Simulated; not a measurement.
# BrH3Ba2, r2SCAN: a self-consistent calculation at fixed positions

Program: an electronic-structure code (development build), plane waves with its own PAW datasets. The cell matches entry 7222777 of the Crystallography Open Database, at 1.011 times its volume per atom.

## Input

Lengths are in Å, energies in eV and positions fractional. Keys for the starting density, mixing and convergence are left out.

```yaml
crystal:
  lattice:
    - [2.232911, 3.867514, 0.0]
    - [-2.232911, 3.867514, 0.0]
    - [0.0, 0.0, 7.572986]
  atoms:
    - { symbol: Br, position: [0.0, 0.0, 0.5], spin: 0.1667 }
    - { symbol: H, position: [0.3333, 0.3334, 0.1455], spin: 0.1667 }
    - { symbol: H, position: [0.6667, 0.6666, 0.8545], spin: 0.1667 }
    - { symbol: H, position: [0.0, 0.0, 0.0], spin: 0.1667 }
    - { symbol: Ba, position: [0.3333, 0.3334, 0.80057], spin: 0.1667 }
    - { symbol: Ba, position: [0.6667, 0.6666, 0.19943], spin: 0.1667 }
kpoints:
  mp_grid: { grid: [5, 5, 3], shift: [0.0, 0.0, 0.0] }
magnetization:
  spin_polarized: true
scf:
  occupations: { method: fermi_dirac, width: 0.022 }
hamiltonian:
  pseudopotentials: { kind: paw }
  xc: r2scan
basis:
  ecutwfc: 500
total_charge: 1.0
```

## Result

- Free energy: -14781.2807 eV per cell, -2463.5468 eV per atom (its zero depends on the PAW datasets)
- Energy extrapolated to zero smearing: -14781.2787 eV per cell
- Valence electrons: 29
- k-points at the start of the run: 24
- Spin: collinear
- Total spin moment of the cell: about 0.5 μB

Electrons near each atom are the smooth valence density's integral over a sphere (radii in Å: Br 1.40, H 0.66, Ba 1.40). The spheres may overlap, only waves up to 11 Å⁻¹ are summed, and the values aren't ionic charges. The spin moments are the program's own, from other spheres that don't overlap.

| Atom | Electrons | Spin moment, μB |
|---|---|---|
| Br 1 | 6.05 | 0.04 |
| H 2 | 0.60 | 0.14 |
| H 3 | 0.60 | 0.14 |
| H 4 | 0.54 | 0.04 |
| Ba 5 | 7.28 | 0.01 |
| Ba 6 | 7.28 | 0.01 |

Long-wave Fourier components of the smooth valence density, as its integral over the cell times exp(-iG·r), in electrons:

| h k l | d, Å | Re | Im |
|---|---|---|---|
| 0 0 1 | 7.573 | 1.06 | 0.00 |
| 0 1 0 | 3.868 | -0.84 | 0.00 |
| 1 0 0 | 3.868 | -0.84 | 0.00 |
| 1 1 0 | 3.868 | -0.84 | 0.00 |
| 0 0 2 | 3.787 | -3.27 | 0.00 |
| 0 1 1 | 3.444 | 1.21 | 0.00 |
| 0 1 -1 | 3.444 | -10.6 | 0.00 |
| 1 0 1 | 3.444 | 1.21 | 0.00 |
| 1 0 -1 | 3.444 | -10.6 | 0.00 |
| 1 1 1 | 3.444 | -10.6 | 0.00 |
| 1 1 -1 | 3.444 | 1.21 | 0.00 |
| 0 1 2 | 2.706 | 7.03 | 0.00 |
| 0 1 -2 | 2.706 | 3.63 | 0.00 |
| 1 0 2 | 2.706 | 7.03 | 0.00 |

This state isn't known to be the ground state.
